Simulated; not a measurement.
# Cr2Ge2Er, PBE: a self-consistent calculation at fixed positions

Program: an electronic-structure code (development build), plane waves with its own PAW datasets. The cell is a known structure type with other elements put in, at an estimated volume. It was generated, and needn't be a real material.

## Input

Lengths are in Å, energies in eV and positions fractional. Keys for the starting density, mixing and convergence are left out.

```yaml
crystal:
  lattice:
    - [0.0, 3.90256343, 0.0]
    - [3.90256343, 0.0, 0.0]
    - [1.95128122, 1.95128122, -5.1695065]
  atoms:
    - { symbol: Cr, position: [0.75, 0.25, 0.5], spin: 3, spin_axis: [0.33299, 0.33299, -0.88218] }
    - { symbol: Cr, position: [0.25, 0.75, 0.5], spin: -3, spin_axis: [0.33299, 0.33299, -0.88218] }
    - { symbol: Ge, position: [0.375, 0.375, 0.25] }
    - { symbol: Ge, position: [0.625, 0.625, 0.75] }
    - { symbol: Er, position: [0.0, 0.0, 0.0], spin: 3, spin_axis: [0.33299, 0.33299, -0.88218] }
kpoints:
  mp_grid: { grid: [5, 5, 4], shift: [0.5, 0.5, 0.0] }
magnetization:
  noncollinear: true
  spin_orbit: false
scf:
  occupations: { method: cold, width: 0.2366 }
hamiltonian:
  pseudopotentials: { kind: paw }
  xc: pbe
basis:
  ecutwfc: 420
```

## Result

- Free energy: -27433.6068 eV per cell, -5486.7214 eV per atom (its zero depends on the PAW datasets)
- Energy extrapolated to zero smearing: -27433.5993 eV per cell
- Valence electrons: 78
- k-points at the start of the run: 33
- Spin: spinor wavefunctions
- Total spin moment of the cell: about (0.9, 0.9, -2.4) μB

Electrons near each atom are the smooth valence density's integral over a sphere (radii in Å: Cr 1.40, Ge 1.40, Er 1.40). The spheres may overlap, only waves up to 11 Å⁻¹ are summed, and the values aren't ionic charges. The spin moments are the program's own, under a smooth weight round each atom that overlaps its neighbours', so an atom can show some of a neighbour's spin and they needn't add up to the total.

| Atom | Electrons | Spin moment (x, y, z), μB |
|---|---|---|
| Cr 1 | 13.81 | 0.55, 0.55, -1.47 |
| Cr 2 | 13.81 | -0.53, -0.53, 1.41 |
| Ge 3 | 13.69 | 0.00, 0.00, 0.00 |
| Ge 4 | 13.69 | 0.00, 0.00, 0.00 |
| Er 5 | 19.99 | 0.86, 0.86, -2.27 |

Long-wave Fourier components of the smooth valence density, as its integral over the cell times exp(-iG·r), in electrons:

| h k l | d, Å | Re | Im |
|---|---|---|---|
| 0 0 1 | 5.170 | -5.59 | 0.00 |
| 0 1 0 | 3.651 | 1.03 | 0.00 |
| 0 1 1 | 3.651 | 1.03 | 0.00 |
| 1 0 0 | 3.651 | 1.03 | 0.00 |
| 1 0 1 | 3.651 | 1.03 | 0.00 |
| 1 1 1 | 2.760 | 14.4 | 0.00 |
| 1 -1 0 | 2.760 | 14.4 | 0.00 |
| 0 0 2 | 2.585 | 12.0 | 0.00 |
| 0 1 2 | 2.583 | 25.5 | 0.00 |
| 1 0 2 | 2.583 | 25.5 | 0.00 |
| 0 1 -1 | 2.583 | 25.5 | 0.00 |
| 1 0 -1 | 2.583 | 25.5 | 0.00 |
| 1 1 0 | 2.434 | 28.3 | 0.00 |
| 1 1 2 | 2.434 | 28.3 | 0.00 |

This state isn't known to be the ground state. An open f shell has many self-consistent states, and a run often ends in a higher one.
